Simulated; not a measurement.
# SnMnPd2, a composed functional: a self-consistent calculation at fixed positions

Program: an electronic-structure code (development build), plane waves with its own PAW datasets. The cell matches entry 1539374 of the Crystallography Open Database, at 1.043 times its volume per atom.

## Input

Lengths are in Å, energies in eV and positions fractional. Keys for the starting density, mixing and convergence are left out.

```yaml
crystal:
  lattice:
    - [0.0, 3.23647451, 3.23647451]
    - [3.23647451, 0.0, 3.23647451]
    - [3.23647451, 3.23647451, 0.0]
  atoms:
    - { symbol: Sn, position: [0.5, 0.5, 0.5] }
    - { symbol: Mn, position: [0.0, 0.0, 0.0], spin: 4.5 }
    - { symbol: Pd, position: [0.25, 0.25, 0.25], spin: 1.0 }
    - { symbol: Pd, position: [0.75, 0.75, 0.75], spin: 1.0 }
kpoints:
  mp_grid: { grid: [3, 3, 3], shift: [0, 0, 0] }
magnetization:
  spin_polarized: true
scf:
  occupations: { method: gaussian, width: 0.1132 }
hamiltonian:
  pseudopotentials: { kind: paw }
  xc:
    exchange: hjs_pbesol
    correlation: pbesol
    exx: { coeff: 0.197, omega: 0.241 }
basis:
  ecutwfc: 420
```

## Result

The hybrid ran on the mesh above. Its free energy and density were then corrected to a 5×5×5 mesh, by adding the change that a PBEsol run showed between the two meshes.

- Free energy: -23691.9264 eV per cell, -5922.9816 eV per atom (its zero depends on the PAW datasets)
- Valence electrons: 65
- k-points at the start of the run: 4
- Spin: collinear
- Total spin moment of the cell: about 4.2 μB

Electrons near each atom are the smooth valence density's integral over a sphere (radii in Å: Sn 1.40, Mn 1.40, Pd 1.40). The spheres may overlap, only waves up to 11 Å⁻¹ are summed, and the values aren't ionic charges. The spin moments are the program's own, from other spheres that don't overlap.

| Atom | Electrons | Spin moment, μB |
|---|---|---|
| Sn 1 | 12.31 | -0.04 |
| Mn 2 | 13.98 | 4.43 |
| Pd 3 | 17.39 | 0.11 |
| Pd 4 | 17.39 | 0.11 |

Long-wave Fourier components of the smooth valence density, as its integral over the cell times exp(-iG·r), in electrons:

| h k l | d, Å | Re | Im |
|---|---|---|---|
| 1 1 1 | 3.737 | 1.97 | 0.00 |
| 0 0 1 | 3.737 | 1.97 | 0.00 |
| 0 1 0 | 3.737 | 1.97 | 0.00 |
| 1 0 0 | 3.737 | 1.97 | 0.00 |
| 0 1 1 | 3.236 | -5.33 | 0.00 |
| 1 0 1 | 3.236 | -5.33 | 0.00 |
| 1 1 0 | 3.236 | -5.33 | 0.00 |
| 0 1 -1 | 2.288 | 32.4 | 0.00 |
| 1 0 -1 | 2.288 | 32.4 | 0.00 |
| 1 1 2 | 2.288 | 32.4 | 0.00 |
| 1 2 1 | 2.288 | 32.4 | 0.00 |
| 1 -1 0 | 2.288 | 32.4 | 0.00 |
| 2 1 1 | 2.288 | 32.4 | 0.00 |
| 1 2 2 | 1.952 | 2.31 | 0.00 |

This state isn't known to be the ground state.
